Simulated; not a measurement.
# Sr2N4H8, r2SCAN: a self-consistent calculation at fixed positions

Program: an electronic-structure code (development build), plane waves with its own PAW datasets. The cell is strained, with displaced atoms. It was generated, and needn't be a real material.

## Input

Lengths are in Å, energies in eV and positions fractional. Keys for the starting density, mixing and convergence are left out.

```yaml
crystal:
  lattice:
    - [0.035227, 5.448644, -0.026064]
    - [5.430327, 0.035227, 0.028812]
    - [2.703944, 2.768019, -5.411733]
  atoms:
    - { symbol: Sr, position: [0.002575, 0.003442, 0.000111] }
    - { symbol: Sr, position: [0.750443, 0.247712, 0.49571] }
    - { symbol: "N", position: [0.23789, 0.238848, 0.523763] }
    - { symbol: "N", position: [0.993906, 0.485313, 0.013662] }
    - { symbol: "N", position: [0.506399, 0.006592, 0.977256] }
    - { symbol: "N", position: [0.757008, 0.762992, 0.482452] }
    - { symbol: H, position: [0.856047, 0.697349, 0.600795] }
    - { symbol: H, position: [0.449447, 0.780806, 0.101729] }
    - { symbol: H, position: [0.546164, 0.698475, 0.604037] }
    - { symbol: H, position: [0.445891, 0.115931, 0.095791] }
    - { symbol: H, position: [0.885445, 0.545556, 0.900514] }
    - { symbol: H, position: [0.285949, 0.137087, 0.404377] }
    - { symbol: H, position: [0.219116, 0.557965, 0.890589] }
    - { symbol: H, position: [0.294309, 0.456576, 0.40068] }
kpoints:
  mp_grid: { grid: [4, 4, 4], shift: [0.5, 0.0, 0.0] }
magnetization:
  spin_polarized: false
scf:
  occupations: { method: fermi_dirac }
  lower_state_search: "off"
hamiltonian:
  pseudopotentials: { kind: paw }
  xc: r2scan
basis:
  ecutwfc: 500
```

## Result

- Free energy: -8785.2397 eV per cell, -627.5171 eV per atom (its zero depends on the PAW datasets)
- Energy extrapolated to zero smearing: -8785.2397 eV per cell
- Valence electrons: 48
- k-points at the start of the run: 32
- Spin: not polarised

Electrons near each atom are the smooth valence density's integral over a sphere (radii in Å: Sr 1.40, N 1.02, H 0.66). The spheres may overlap, only waves up to 11 Å⁻¹ are summed, and the values aren't ionic charges.

| Atom | Electrons |
|---|---|
| Sr 1 | 8.06 |
| Sr 2 | 8.05 |
| N 3 | 5.13 |
| N 4 | 5.10 |
| N 5 | 5.07 |
| N 6 | 5.18 |
| H 7 | 0.87 |
| H 8 | 0.81 |
| H 9 | 0.93 |
| H 10 | 0.82 |
| H 11 | 0.85 |
| H 12 | 0.86 |
| H 13 | 0.82 |
| H 14 | 0.86 |

Long-wave Fourier components of the smooth valence density, as the integral over the cell of the density times exp(-iG·r), in electrons:

| h k l | d, Å | Re | Im |
|---|---|---|---|
| 0 0 1 | 5.413 | -0.02 | 0.33 |
| 1 0 1 | 4.886 | 6.49 | -6.67 |
| 0 1 0 | 4.875 | 6.52 | -6.52 |
| 1 0 0 | 4.848 | 6.37 | 6.01 |
| 0 1 1 | 4.833 | 5.90 | 6.01 |
| 1 1 1 | 3.871 | 0.14 | -0.97 |
| 1 -1 0 | 3.821 | 0.15 | 0.56 |
| 1 1 0 | 3.150 | -6.82 | -0.49 |
| 1 1 2 | 3.148 | -6.86 | -0.26 |
| 1 -1 1 | 3.143 | -6.81 | -0.02 |
| 1 -1 -1 | 3.101 | -6.81 | -0.08 |
| 1 0 2 | 3.022 | 4.27 | 4.44 |
| 0 1 -1 | 3.020 | 4.39 | 4.38 |
| 1 0 -1 | 2.995 | 4.24 | -4.71 |

This state isn't known to be the ground state.
